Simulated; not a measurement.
# Ho3Ir, PBE +U: a self-consistent calculation at fixed positions

Program: an electronic-structure code (development build), plane waves with its own PAW datasets. The cell is a known structure type with other elements put in, at an estimated volume. It was generated, and needn't be a real material.

## Input

Lengths are in Å, energies in eV and positions fractional. Keys for the starting density, mixing and convergence are left out.

```yaml
crystal:
  lattice:
    - [4.54059239, 0.0, 0.0]
    - [0.0, 4.54059239, 0.0]
    - [0.0, 0.0, 4.54059239]
  atoms:
    - { symbol: Ho, position: [0.0, 0.5, 0.5] }
    - { symbol: Ho, position: [0.5, 0.0, 0.5] }
    - { symbol: Ho, position: [0.5, 0.5, 0.0] }
    - { symbol: Ir, position: [0.0, 0.0, 0.0] }
kpoints:
  mp_grid: { grid: [4, 4, 4], shift: [0.5, 0.5, 0.5] }
magnetization:
  spin_polarized: true
scf:
  occupations: { method: fermi_dirac }
hamiltonian:
  pseudopotentials: { kind: paw }
  xc: pbe
  hubbard:
    projectors: atomic
    sites:
      - { species: Ho, l: f, u_eff: 7.06 }
      - { species: Ir, l: d, u_eff: 3.4 }
basis:
  ecutwfc: 420
```

## Result

- Free energy: -45890.3486 eV per cell, -11472.5872 eV per atom (its zero depends on the PAW datasets)
- Energy extrapolated to zero smearing: -45890.2795 eV per cell
- Valence electrons: 80
- k-points at the start of the run: 32 (the crystal's symmetry wasn't imposed)
- Spin: collinear
- Total spin moment of the cell: about 13.2 μB

Electrons near each atom are the smooth valence density's integral over a sphere (radii in Å: Ho 1.40, Ir 1.40). The spheres may overlap, only waves up to 11 Å⁻¹ are summed, and the values aren't ionic charges. The spin moments are the program's own, from other spheres that don't overlap.

| Atom | Electrons | Spin moment, μB |
|---|---|---|
| Ho 1 | 18.90 | 4.25 |
| Ho 2 | 18.90 | 4.25 |
| Ho 3 | 18.90 | 4.25 |
| Ir 4 | 15.89 | 0.00 |

Long-wave Fourier components of the smooth valence density, as its integral over the cell times exp(-iG·r), in electrons:

| h k l | d, Å | Re | Im |
|---|---|---|---|
| 0 0 1 | 4.541 | -3.30 | 0.00 |
| 0 1 0 | 4.541 | -3.30 | 0.00 |
| 1 0 0 | 4.541 | -3.30 | 0.00 |
| 0 1 1 | 3.211 | -3.22 | 0.00 |
| 0 1 -1 | 3.211 | -3.22 | 0.00 |
| 1 0 1 | 3.211 | -3.22 | 0.00 |
| 1 0 -1 | 3.211 | -3.22 | 0.00 |
| 1 1 0 | 3.211 | -3.22 | 0.00 |
| 1 -1 0 | 3.211 | -3.22 | 0.00 |
| 1 1 1 | 2.622 | 44.7 | 0.00 |
| 1 1 -1 | 2.622 | 44.7 | 0.00 |
| 1 -1 1 | 2.622 | 44.7 | 0.00 |
| 1 -1 -1 | 2.622 | 44.7 | 0.00 |
| 0 0 2 | 2.270 | 38.8 | 0.00 |

This state isn't known to be the ground state. An open f shell has many self-consistent states, and a run often ends in a higher one.
